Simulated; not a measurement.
# Cl6K2Pd, PBEsol +U: a self-consistent calculation at fixed positions

Program: an electronic-structure code (development build), plane waves with its own PAW datasets. The cell matches entry 2107185 of the Crystallography Open Database, at 1.021 times its volume per atom.

## Input

Lengths are in Å, energies in eV and positions fractional. Keys for the starting density, mixing and convergence are left out.

```yaml
crystal:
  lattice:
    - [0.0, 4.851527, 4.851527]
    - [4.851527, 0.0, 4.851527]
    - [4.851527, 4.851527, 0.0]
  atoms:
    - { symbol: Cl, position: [0.76037, 0.23963, 0.23963] }
    - { symbol: Cl, position: [0.23963, 0.76037, 0.23963] }
    - { symbol: Cl, position: [0.23963, 0.76037, 0.76037] }
    - { symbol: Cl, position: [0.76037, 0.23963, 0.76037] }
    - { symbol: Cl, position: [0.23963, 0.23963, 0.76037] }
    - { symbol: Cl, position: [0.76037, 0.76037, 0.23963] }
    - { symbol: K, position: [0.25, 0.25, 0.25] }
    - { symbol: K, position: [0.75, 0.75, 0.75] }
    - { symbol: Pd, position: [0.0, 0.0, 0.0] }
kpoints:
  mp_grid: { grid: [3, 3, 3], shift: [0.0, 0.0, 0.0] }
magnetization:
  spin_polarized: true
scf:
  occupations: { method: gaussian, width: 0.0946 }
hamiltonian:
  pseudopotentials: { kind: paw }
  xc: pbesol
  hubbard:
    projectors: atomic
    sites: [{ species: Pd, l: d, u_eff: 1.7 }]
    double_counting: amf
basis:
  ecutwfc: 420
```

## Result

- Free energy: -16314.2288 eV per cell, -1812.6921 eV per atom (its zero depends on the PAW datasets)
- Energy extrapolated to zero smearing: -16314.2288 eV per cell
- Valence electrons: 78
- k-points at the start of the run: 4
- Spin: collinear, with every site's spin moment under 0.01 μB

Electrons near each atom are the smooth valence density's integral over a sphere (radii in Å: Cl 1.28, K 1.40, Pd 1.40). The spheres may overlap, only waves up to 11 Å⁻¹ are summed, and the values aren't ionic charges.

| Atom | Electrons |
|---|---|
| Cl 1 | 6.18 |
| Cl 2 | 6.18 |
| Cl 3 | 6.18 |
| Cl 4 | 6.18 |
| Cl 5 | 6.18 |
| Cl 6 | 6.18 |
| K 7 | 7.79 |
| K 8 | 7.79 |
| Pd 9 | 17.52 |

Eigenvalues of the Hubbard occupation matrices (spin up; spin down):

- Pd 9 4d: 0.77 0.77 0.99 0.99 0.99; 0.77 0.77 0.99 0.99 0.99

Long-wave Fourier components of the smooth valence density, as its integral over the cell times exp(-iG·r), in electrons:

| h k l | d, Å | Re | Im |
|---|---|---|---|
| 0 0 1 | 5.602 | 17.8 | 0.00 |
| 0 1 0 | 5.602 | 17.8 | 0.00 |
| 1 0 0 | 5.602 | 17.8 | 0.00 |
| 1 1 1 | 5.602 | 17.8 | 0.00 |
| 0 1 1 | 4.851 | 11.9 | 0.00 |
| 1 0 1 | 4.851 | 11.9 | 0.00 |
| 1 1 0 | 4.851 | 11.9 | 0.00 |
| 0 1 -1 | 3.430 | 15.5 | 0.00 |
| 1 0 -1 | 3.430 | 15.5 | 0.00 |
| 1 1 2 | 3.430 | 15.5 | 0.00 |
| 1 2 1 | 3.430 | 15.5 | 0.00 |
| 1 -1 0 | 3.430 | 15.5 | 0.00 |
| 2 1 1 | 3.430 | 15.5 | 0.00 |
| 0 1 2 | 2.926 | 10.8 | 0.00 |

This state isn't known to be the ground state.
